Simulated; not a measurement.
# Zr4P4, PBE: a self-consistent calculation at fixed positions

Program: an electronic-structure code (development build), plane waves with its own PAW datasets. The cell is a known structure type with other elements put in, then strained and with its atoms displaced. It was generated, and needn't be a real material.

## Input

Lengths are in Å, energies in eV and positions fractional. Keys for the starting density, mixing and convergence are left out.

```yaml
crystal:
  lattice:
    - [1.874964, 3.215705, -0.02194]
    - [-1.868872, 3.212188, -0.013591]
    - [-0.02824, -0.069388, 12.733933]
  atoms:
    - { symbol: Zr, position: [0.26914, 0.379749, 0.121896] }
    - { symbol: Zr, position: [0.611043, 0.688925, 0.623314] }
    - { symbol: Zr, position: [0.290213, 0.406946, 0.376884] }
    - { symbol: Zr, position: [0.602906, 0.661648, 0.88499] }
    - { symbol: P, position: [0.963787, 0.09752, 0.98458] }
    - { symbol: P, position: [0.017851, 0.015383, 0.50374] }
    - { symbol: P, position: [0.636789, 0.717123, 0.237756] }
    - { symbol: P, position: [0.328206, 0.322205, 0.745996] }
kpoints:
  mp_grid: { grid: [6, 6, 2], shift: [0.0, 0.0, 0.0] }
magnetization:
  spin_polarized: false
scf:
  occupations: { method: fermi_dirac }
  lower_state_search: "off"
hamiltonian:
  pseudopotentials: { kind: paw }
  xc: pbe
basis:
  ecutwfc: 420
```

## Result

- Free energy: -19767.6248 eV per cell, -2470.9531 eV per atom (its zero depends on the PAW datasets)
- Energy extrapolated to zero smearing: -19767.5700 eV per cell
- Valence electrons: 68
- k-points at the start of the run: 40
- Spin: not polarised

Electrons near each atom are the smooth valence density's integral over a sphere (radii in Å: Zr 1.40, P 1.39). The spheres may overlap, only waves up to 11 Å⁻¹ are summed, and the values aren't ionic charges.

| Atom | Electrons |
|---|---|
| Zr 1 | 10.10 |
| Zr 2 | 10.14 |
| Zr 3 | 9.99 |
| Zr 4 | 10.29 |
| P 5 | 5.06 |
| P 6 | 4.86 |
| P 7 | 4.77 |
| P 8 | 4.72 |

Long-wave Fourier components of the smooth valence density, as its integral over the cell times exp(-iG·r), in electrons:

| h k l | d, Å | Re | Im |
|---|---|---|---|
| 0 0 1 | 12.733 | 0.70 | 0.23 |
| 0 0 2 | 6.367 | 2.02 | -0.32 |
| 0 0 3 | 4.244 | 0.51 | 1.71 |
| 1 0 0 | 3.238 | -10.6 | -4.61 |
| 0 1 0 | 3.232 | -13.3 | 2.20 |
| 1 1 0 | 3.214 | -6.85 | -2.53 |
| 0 0 4 | 3.183 | -16.9 | 2.65 |
| 1 0 -1 | 3.145 | 10.7 | 5.18 |
| 0 1 -1 | 3.134 | 8.23 | -4.29 |
| 0 1 1 | 3.132 | -9.73 | 1.12 |
| 1 0 1 | 3.131 | -10.3 | -3.76 |
| 1 1 -1 | 3.124 | -13.1 | -4.11 |
| 1 1 1 | 3.108 | 12.2 | 1.01 |
| 1 0 -2 | 2.897 | 4.32 | 0.97 |

This state isn't known to be the ground state.
